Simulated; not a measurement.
# Cl4Gd4C2, r2SCAN: a self-consistent calculation at fixed positions

Program: an electronic-structure code (development build), plane waves with its own PAW datasets. The cell is strained, with displaced atoms. It was generated, and needn't be a real material.

## Input

Lengths are in Å, energies in eV and positions fractional. Keys for the starting density, mixing and convergence are left out.

```yaml
crystal:
  lattice:
    - [5.441559, 3.167916, -0.007477]
    - [-1.809333, 3.160086, -0.004778]
    - [1.812721, 3.148174, 9.07565]
  atoms:
    - { symbol: Cl, position: [0.26091, 0.597385, 0.842676] }
    - { symbol: Cl, position: [0.745494, 0.074097, 0.830341] }
    - { symbol: Cl, position: [0.246608, 0.918417, 0.164911] }
    - { symbol: Cl, position: [0.732643, 0.376163, 0.175709] }
    - { symbol: Gd, position: [0.482483, 0.811971, 0.363887] }
    - { symbol: Gd, position: [0.977626, 0.274795, 0.359003] }
    - { symbol: Gd, position: [0.033752, 0.66825, 0.641556] }
    - { symbol: Gd, position: [0.505872, 0.157904, 0.640743] }
    - { symbol: C, position: [0.248767, 0.194724, 0.506518] }
    - { symbol: C, position: [0.74699, 0.792518, 0.504556] }
kpoints:
  mp_grid: { grid: [3, 5, 2], shift: [0.5, 0.5, 0.0] }
magnetization:
  spin_polarized: false
scf:
  occupations: { method: fermi_dirac }
  lower_state_search: standard
hamiltonian:
  pseudopotentials: { kind: paw }
  xc: r2scan
basis:
  ecutwfc: 500
```

## Result

- Free energy: -42204.2760 eV per cell, -4220.4276 eV per atom (its zero depends on the PAW datasets)
- Energy extrapolated to zero smearing: -42203.9654 eV per cell
- Valence electrons: 108
- k-points at the start of the run: 16
- Spin: not polarised

Electrons near each atom are the smooth valence density's integral over a sphere (radii in Å: Cl 1.28, Gd 1.40, C 1.06). The spheres may overlap, only waves up to 11 Å⁻¹ are summed, and the values aren't ionic charges.

| Atom | Electrons |
|---|---|
| Cl 1 | 6.29 |
| Cl 2 | 6.28 |
| Cl 3 | 6.28 |
| Cl 4 | 6.32 |
| Gd 5 | 16.01 |
| Gd 6 | 16.00 |
| Gd 7 | 15.99 |
| Gd 8 | 16.03 |
| C 9 | 3.84 |
| C 10 | 3.79 |

Long-wave Fourier components of the smooth valence density, as its integral over the cell times exp(-iG·r), in electrons:

| h k l | d, Å | Re | Im |
|---|---|---|---|
| 0 0 1 | 9.082 | -37.3 | 0.36 |
| 1 0 0 | 5.953 | -1.54 | -2.20 |
| 1 0 1 | 5.945 | 2.56 | 0.18 |
| 0 0 2 | 4.541 | -13.6 | 0.14 |
| 1 0 -1 | 4.369 | -1.93 | 1.05 |
| 1 0 2 | 4.359 | -3.25 | -0.92 |
| 0 1 0 | 3.572 | 6.32 | -0.65 |
| 0 1 1 | 3.568 | -6.10 | -1.43 |
| 1 1 1 | 3.162 | -25.1 | -3.44 |
| 1 0 -2 | 3.150 | 1.95 | -0.72 |
| 2 0 1 | 3.148 | -21.8 | -0.38 |
| 1 0 3 | 3.143 | 2.23 | -0.76 |
| 1 -1 0 | 3.142 | -24.8 | 3.11 |
| 0 1 -1 | 3.124 | -1.24 | 1.44 |

This state isn't known to be the ground state.
